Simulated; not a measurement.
# Se8Rb2Cu4Ta2, r2SCAN: a self-consistent calculation at fixed positions

Program: an electronic-structure code (development build), plane waves with its own PAW datasets. The cell is a slab in vacuum. It was generated, and needn't be a real material.

## Input

Lengths are in Å, energies in eV and positions fractional. Keys for the starting density, mixing and convergence are left out.

```yaml
crystal:
  lattice:
    - [7.707295, 0.0, 0.0]
    - [-0.165337, 5.686333, 0.0]
    - [0.0, 0.0, 16.600337]
  atoms:
    - { symbol: Se, position: [0.748231, 0.707613, 0.267076] }
    - { symbol: Se, position: [0.246168, 0.224246, 0.175157] }
    - { symbol: Rb, position: [0.745987, 0.230069, 0.145938] }
    - { symbol: Rb, position: [0.244772, 0.726544, 0.295016] }
    - { symbol: Cu, position: [0.995278, 0.970415, 0.502329] }
    - { symbol: Cu, position: [0.493448, 0.966918, 0.50135] }
    - { symbol: Cu, position: [0.746388, 0.450582, 0.38222] }
    - { symbol: Cu, position: [0.252698, 0.992828, 0.057819] }
    - { symbol: Ta, position: [0.744204, 0.952055, 0.378139] }
    - { symbol: Ta, position: [0.250966, 0.477512, 0.059673] }
    - { symbol: Se, position: [0.000999, 0.206236, 0.380415] }
    - { symbol: Se, position: [0.493522, 0.206169, 0.381521] }
    - { symbol: Se, position: [0.986734, 0.729246, 0.056753] }
    - { symbol: Se, position: [0.501393, 0.726437, 0.058084] }
    - { symbol: Se, position: [0.746161, 0.710937, 0.497912] }
    - { symbol: Se, position: [0.240225, 0.714725, 0.506636] }
kpoints:
  mp_grid: { grid: [3, 3, 1], shift: [0.5, 0.0, 0.0] }
magnetization:
  spin_polarized: false
scf:
  occupations: { method: fermi_dirac }
  lower_state_search: "off"
hamiltonian:
  pseudopotentials: { kind: paw }
  xc: r2scan
basis:
  ecutwfc: 500
```

## Result

- Free energy: -96802.4755 eV per cell, -6050.1547 eV per atom (its zero depends on the PAW datasets)
- Energy extrapolated to zero smearing: -96802.3138 eV per cell
- Valence electrons: 248
- k-points at the start of the run: 5
- Spin: not polarised

Electrons near each atom are the smooth valence density's integral over a sphere (radii in Å: Se 1.40, Rb 1.40, Cu 1.40, Ta 1.40). The spheres may overlap, only waves up to 11 Å⁻¹ are summed, and the values aren't ionic charges.

| Atom | Electrons |
|---|---|
| Se 1 | 15.25 |
| Se 2 | 15.16 |
| Rb 3 | 7.46 |
| Rb 4 | 7.45 |
| Cu 5 | 18.45 |
| Cu 6 | 18.45 |
| Cu 7 | 18.75 |
| Cu 8 | 18.54 |
| Ta 9 | 11.47 |
| Ta 10 | 11.14 |
| Se 11 | 15.18 |
| Se 12 | 15.19 |
| Se 13 | 15.02 |
| Se 14 | 15.14 |
| Se 15 | 15.22 |
| Se 16 | 14.93 |

Long-wave Fourier components of the smooth valence density, as the integral over the cell of the density times exp(-iG·r), in electrons:

| h k l | d, Å | Re | Im |
|---|---|---|---|
| 0 0 1 | 16.600 | -48.1 | -109 |
| 0 0 2 | 8.300 | 83.4 | 5.85 |
| 1 0 0 | 7.704 | -0.39 | 0.34 |
| 1 0 1 | 6.988 | 10.3 | -47.2 |
| 1 0 -1 | 6.988 | -10.7 | -48.5 |
| 0 1 0 | 5.686 | 30.2 | 32.3 |
| 1 0 2 | 5.647 | -50.8 | -20.1 |
| 1 0 -2 | 5.647 | 50.7 | -18.8 |
| 0 0 3 | 5.533 | -12.9 | -73.3 |
| 0 1 1 | 5.380 | -30.8 | -0.43 |
| 0 1 -1 | 5.380 | -13.8 | -1.08 |
| 0 1 2 | 4.691 | 55.5 | 35.7 |
| 0 1 -2 | 4.691 | 8.23 | 47.8 |
| 1 -1 0 | 4.640 | 14.0 | -19.5 |

This state isn't known to be the ground state.
